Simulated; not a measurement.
# Ni2Cl4, r2SCAN: a self-consistent calculation at fixed positions

Program: an electronic-structure code (development build), plane waves with its own PAW datasets. The cell is a known structure type with other elements put in, at an estimated volume. It was generated, and needn't be a real material.

## Input

Lengths are in Å, energies in eV and positions fractional. Keys for the starting density, mixing and convergence are left out.

```yaml
crystal:
  lattice:
    - [5.57791691, 0.0, 0.0]
    - [0.0, 5.57791691, 0.0]
    - [0.0, 0.0, 3.66665303]
  atoms:
    - { symbol: Ni, position: [0.0, 0.0, 0.0], spin: 2.0 }
    - { symbol: Ni, position: [0.5, 0.5, 0.5], spin: -2.0 }
    - { symbol: Cl, position: [0.304, 0.304, 0.0] }
    - { symbol: Cl, position: [0.696, 0.696, 0.0] }
    - { symbol: Cl, position: [0.804, 0.196, 0.5] }
    - { symbol: Cl, position: [0.196, 0.804, 0.5] }
kpoints:
  mp_grid: { grid: [3, 3, 5], shift: [0.5, 0.5, 0.0] }
magnetization:
  spin_polarized: true
scf:
  occupations: { method: fermi_dirac }
hamiltonian:
  pseudopotentials: { kind: paw }
  xc: r2scan
basis:
  ecutwfc: 500
```

## Result

- Free energy: -16030.6331 eV per cell, -2671.7722 eV per atom (its zero depends on the PAW datasets)
- Energy extrapolated to zero smearing: -16030.6331 eV per cell
- Valence electrons: 64
- k-points at the start of the run: 12
- Spin: collinear
- Total spin moment of the cell: about 0.0 μB

Electrons near each atom are the smooth valence density's integral over a sphere (radii in Å: Ni 1.38, Cl 1.28). The spheres may overlap, only waves up to 11 Å⁻¹ are summed, and the values aren't ionic charges. The spin moments are the program's own, from other spheres that don't overlap.

| Atom | Electrons | Spin moment, μB |
|---|---|---|
| Ni 1 | 17.29 | 1.57 |
| Ni 2 | 17.29 | -1.57 |
| Cl 3 | 6.29 | -0.05 |
| Cl 4 | 6.29 | -0.05 |
| Cl 5 | 6.29 | 0.05 |
| Cl 6 | 6.29 | 0.05 |

Long-wave Fourier components of the smooth valence density, as its integral over the cell times exp(-iG·r), in electrons:

| h k l | d, Å | Re | Im |
|---|---|---|---|
| 1 1 0 | 3.944 | 31.7 | 0.00 |
| 1 -1 0 | 3.944 | 31.7 | 0.00 |
| 0 1 1 | 3.064 | 22.3 | 0.00 |
| 0 1 -1 | 3.064 | 22.3 | 0.00 |
| 1 0 1 | 3.064 | 22.3 | 0.00 |
| 1 0 -1 | 3.064 | 22.3 | 0.00 |
| 0 2 0 | 2.789 | 16.3 | 0.00 |
| 2 0 0 | 2.789 | 16.3 | 0.00 |
| 1 1 1 | 2.686 | -10.4 | 0.00 |
| 1 1 -1 | 2.686 | -10.4 | 0.00 |
| 1 -1 1 | 2.686 | 10.4 | 0.00 |
| 1 -1 -1 | 2.686 | 10.4 | 0.00 |
| 1 2 0 | 2.494 | 6.07 | 0.00 |
| 1 -2 0 | 2.494 | -6.07 | 0.00 |

This state isn't known to be the ground state.
